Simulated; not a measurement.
# NbS3, r2SCAN: a self-consistent calculation at fixed positions

Program: an electronic-structure code (development build), plane waves with its own PAW datasets. The system is an isolated atom, molecule or cluster in a periodic box.

## Input

Lengths are in Å, energies in eV and positions fractional. Keys for the starting density, mixing and convergence are left out.

```yaml
crystal:
  lattice:
    - [11.502224, 0.0, 0.0]
    - [0.0, 9.375154, 0.0]
    - [0.0, 0.0, 11.676579]
  atoms:
    - { symbol: Nb, position: [0.524414989, 0.437121566, 0.4696321] }
    - { symbol: S, position: [0.356286041, 0.533585675, 0.47888031] }
    - { symbol: S, position: [0.643713959, 0.562878434, 0.350965982] }
    - { symbol: S, position: [0.618583402, 0.449913864, 0.649034018] }
kpoints:
  mp_grid: { grid: [1, 1, 1], shift: [0.0, 0.0, 0.0] }
magnetization:
  spin_polarized: false
scf:
  occupations: { method: fermi_dirac }
  lower_state_search: "off"
hamiltonian:
  pseudopotentials: { kind: paw }
  xc: r2scan
total_charge: 1
basis:
  ecutwfc: 500
```

## Result

- Free energy: -7273.3019 eV per cell, -1818.3255 eV per atom (its zero depends on the PAW datasets)
- Energy extrapolated to zero smearing: -7273.1982 eV per cell
- Valence electrons: 30
- k-points at the start of the run: 1
- Spin: not polarised

Electrons near each atom are the smooth valence density's integral over a sphere (radii in Å: Nb 1.40, S 1.32). The spheres may overlap, only waves up to 11 Å⁻¹ are summed, and the values aren't ionic charges.

| Atom | Electrons |
|---|---|
| Nb 1 | 11.46 |
| S 2 | 5.24 |
| S 3 | 5.05 |
| S 4 | 4.96 |

Long-wave Fourier components of the smooth valence density, as its integral over the cell times exp(-iG·r), in electrons:

| h k l | d, Å | Re | Im |
|---|---|---|---|
| 0 0 1 | 11.677 | -23.8 | -2.91 |
| 1 0 0 | 11.502 | -22.6 | 5.58 |
| 0 1 0 | 9.375 | -26.2 | -2.69 |
| 1 0 1 | 8.194 | 18.7 | -0.21 |
| 1 0 -1 | 8.194 | 18.2 | -4.19 |
| 0 1 1 | 7.310 | 23.0 | 5.18 |
| 0 1 -1 | 7.310 | 18.5 | 0.17 |
| 1 1 0 | 7.267 | 20.8 | -1.40 |
| 1 -1 0 | 7.267 | 18.8 | -7.85 |
| 1 1 1 | 6.170 | -18.6 | -1.31 |
| 1 1 -1 | 6.170 | -15.9 | -1.33 |
| 1 -1 1 | 6.170 | -14.0 | 1.32 |
| 1 -1 -1 | 6.170 | -16.2 | 8.29 |
| 0 0 2 | 5.838 | 11.5 | 4.96 |

This state isn't known to be the ground state.
